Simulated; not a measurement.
# Tm2Se4, r2SCAN +U: a self-consistent calculation at fixed positions

Program: an electronic-structure code (development build), plane waves with its own PAW datasets. The cell is a known structure type with other elements put in, at an estimated volume. It was generated, and needn't be a real material.

## Input

Lengths are in Å, energies in eV and positions fractional. Keys for the starting density, mixing and convergence are left out.

```yaml
crystal:
  lattice:
    - [0.0, 4.21419691, 4.21419691]
    - [4.21419691, 0.0, 4.21419691]
    - [4.21419691, 4.21419691, 0.0]
  atoms:
    - { symbol: Tm, position: [0.0, 0.0, 0.0], spin: 2.0 }
    - { symbol: Tm, position: [0.25, 0.25, 0.25], spin: 2.0 }
    - { symbol: Se, position: [0.625, 0.625, 0.625], spin: 0.0 }
    - { symbol: Se, position: [0.125, 0.625, 0.625], spin: 0.0 }
    - { symbol: Se, position: [0.625, 0.625, 0.125], spin: 0.0 }
    - { symbol: Se, position: [0.625, 0.125, 0.625], spin: 0.0 }
kpoints:
  mp_grid: { grid: [4, 4, 4], shift: [0.0, 0.0, 0.0] }
magnetization:
  spin_polarized: true
scf:
  occupations: { method: gaussian, width: 0.056 }
hamiltonian:
  pseudopotentials: { kind: paw }
  xc: r2scan
  hubbard:
    projectors: all-electron-ortho-atomic
    sites: [{ species: Tm, l: f, u_eff: 7.38 }]
basis:
  ecutwfc: 500
```

## Result

- Free energy: -47759.4959 eV per cell, -7959.9160 eV per atom (its zero depends on the PAW datasets)
- Energy extrapolated to zero smearing: -47759.4919 eV per cell
- Valence electrons: 110
- k-points at the start of the run: 36 (the crystal's symmetry wasn't imposed)
- Spin: collinear
- Total spin moment of the cell: about 2.3 μB

Electrons near each atom are the smooth valence density's integral over a sphere (radii in Å: Tm 1.40, Se 1.40). The spheres may overlap, only waves up to 11 Å⁻¹ are summed, and the values aren't ionic charges. The spin moments are the program's own, from other spheres that don't overlap.

| Atom | Electrons | Spin moment, μB |
|---|---|---|
| Tm 1 | 20.77 | 1.02 |
| Tm 2 | 20.77 | 1.02 |
| Se 3 | 14.82 | 0.06 |
| Se 4 | 14.82 | 0.06 |
| Se 5 | 14.82 | 0.06 |
| Se 6 | 14.82 | 0.06 |

Long-wave Fourier components of the smooth valence density, as its integral over the cell times exp(-iG·r), in electrons:

| h k l | d, Å | Re | Im |
|---|---|---|---|
| 0 1 -1 | 2.980 | 31.4 | 0.00 |
| 1 0 -1 | 2.980 | 31.4 | 0.00 |
| 1 1 2 | 2.980 | 31.4 | 0.00 |
| 1 2 1 | 2.980 | 31.4 | 0.00 |
| 1 -1 0 | 2.980 | 31.4 | 0.00 |
| 2 1 1 | 2.980 | 31.4 | 0.00 |
| 1 1 -1 | 2.541 | 28.1 | -28.1 |
| 1 2 0 | 2.541 | 28.1 | 28.1 |
| 2 1 0 | 2.541 | 28.1 | 28.1 |
| 2 2 1 | 2.541 | 28.1 | -28.1 |
| 0 1 2 | 2.541 | 28.1 | 28.1 |
| 0 2 1 | 2.541 | 28.1 | 28.1 |
| 1 0 2 | 2.541 | 28.1 | 28.1 |
| 1 2 2 | 2.541 | 28.1 | -28.1 |

This state isn't known to be the ground state. An open f shell has many self-consistent states, and a run often ends in a higher one.
